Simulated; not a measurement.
# O8Hg2S2, r2SCAN: a self-consistent calculation at fixed positions

Program: an electronic-structure code (development build), plane waves with its own PAW datasets. The cell is strained, with displaced atoms. It was generated, and needn't be a real material.

## Input

Lengths are in Å, energies in eV and positions fractional. Keys for the starting density, mixing and convergence are left out.

```yaml
crystal:
  lattice:
    - [4.75008, 0.02327, 0.033606]
    - [0.023445, 4.921071, -0.04034]
    - [0.046219, -0.055067, 6.64213]
  atoms:
    - { symbol: O, position: [0.697892, 0.049076, 0.999111] }
    - { symbol: O, position: [0.300482, 0.559556, 0.504778] }
    - { symbol: O, position: [0.363036, 0.672606, 0.997413] }
    - { symbol: O, position: [0.637925, 0.186944, 0.494296] }
    - { symbol: O, position: [0.816747, 0.652234, 0.18852] }
    - { symbol: O, position: [0.811243, 0.666807, 0.802774] }
    - { symbol: O, position: [0.1852, 0.175988, 0.693957] }
    - { symbol: O, position: [0.191874, 0.149161, 0.316854] }
    - { symbol: Hg, position: [0.186281, 0.246019, 0.996143] }
    - { symbol: Hg, position: [0.824588, 0.749412, 0.511043] }
    - { symbol: S, position: [0.678354, 0.743791, 0.003352] }
    - { symbol: S, position: [0.32492, 0.252505, 0.496862] }
kpoints:
  mp_grid: { grid: [4, 4, 3], shift: [0.5, 0.0, 0.0] }
magnetization:
  spin_polarized: false
scf:
  occupations: { method: cold, width: 0.016 }
  lower_state_search: "off"
hamiltonian:
  pseudopotentials: { kind: paw }
  xc: r2scan
basis:
  ecutwfc: 500
```

## Result

- Free energy: -34007.2189 eV per cell, -2833.9349 eV per atom (its zero depends on the PAW datasets)
- Energy extrapolated to zero smearing: -34007.2189 eV per cell
- Valence electrons: 100
- k-points at the start of the run: 24
- Spin: not polarised

Electrons near each atom are the smooth valence density's integral over a sphere (radii in Å: O 0.95, Hg 1.40, S 1.32). The spheres may overlap, only waves up to 11 Å⁻¹ are summed, and the values aren't ionic charges.

| Atom | Electrons |
|---|---|
| O 1 | 5.91 |
| O 2 | 5.90 |
| O 3 | 5.85 |
| O 4 | 5.88 |
| O 5 | 5.95 |
| O 6 | 5.98 |
| O 7 | 5.96 |
| O 8 | 6.00 |
| Hg 9 | 18.46 |
| Hg 10 | 18.50 |
| S 11 | 9.55 |
| S 12 | 9.75 |

Long-wave Fourier components of the smooth valence density, as the integral over the cell of the density times exp(-iG·r), in electrons:

| h k l | d, Å | Re | Im |
|---|---|---|---|
| 0 0 1 | 6.641 | -0.25 | 1.84 |
| 0 1 0 | 4.920 | -0.38 | 0.04 |
| 1 0 0 | 4.750 | 7.92 | -0.49 |
| 0 1 -1 | 3.985 | 2.50 | -10.6 |
| 0 1 1 | 3.922 | 0.99 | -11.6 |
| 1 0 1 | 3.889 | -1.31 | -11.5 |
| 1 0 -1 | 3.838 | -0.58 | -13.0 |
| 1 1 0 | 3.434 | -34.7 | 3.02 |
| 1 -1 0 | 3.401 | 34.9 | 1.02 |
| 0 0 2 | 3.321 | 36.8 | -0.89 |
| 1 -1 1 | 3.054 | -1.85 | 16.8 |
| 1 1 -1 | 3.052 | -1.35 | -13.2 |
| 1 1 1 | 3.049 | -2.68 | -16.3 |
| 1 -1 -1 | 3.001 | 0.26 | 12.9 |

This state isn't known to be the ground state.
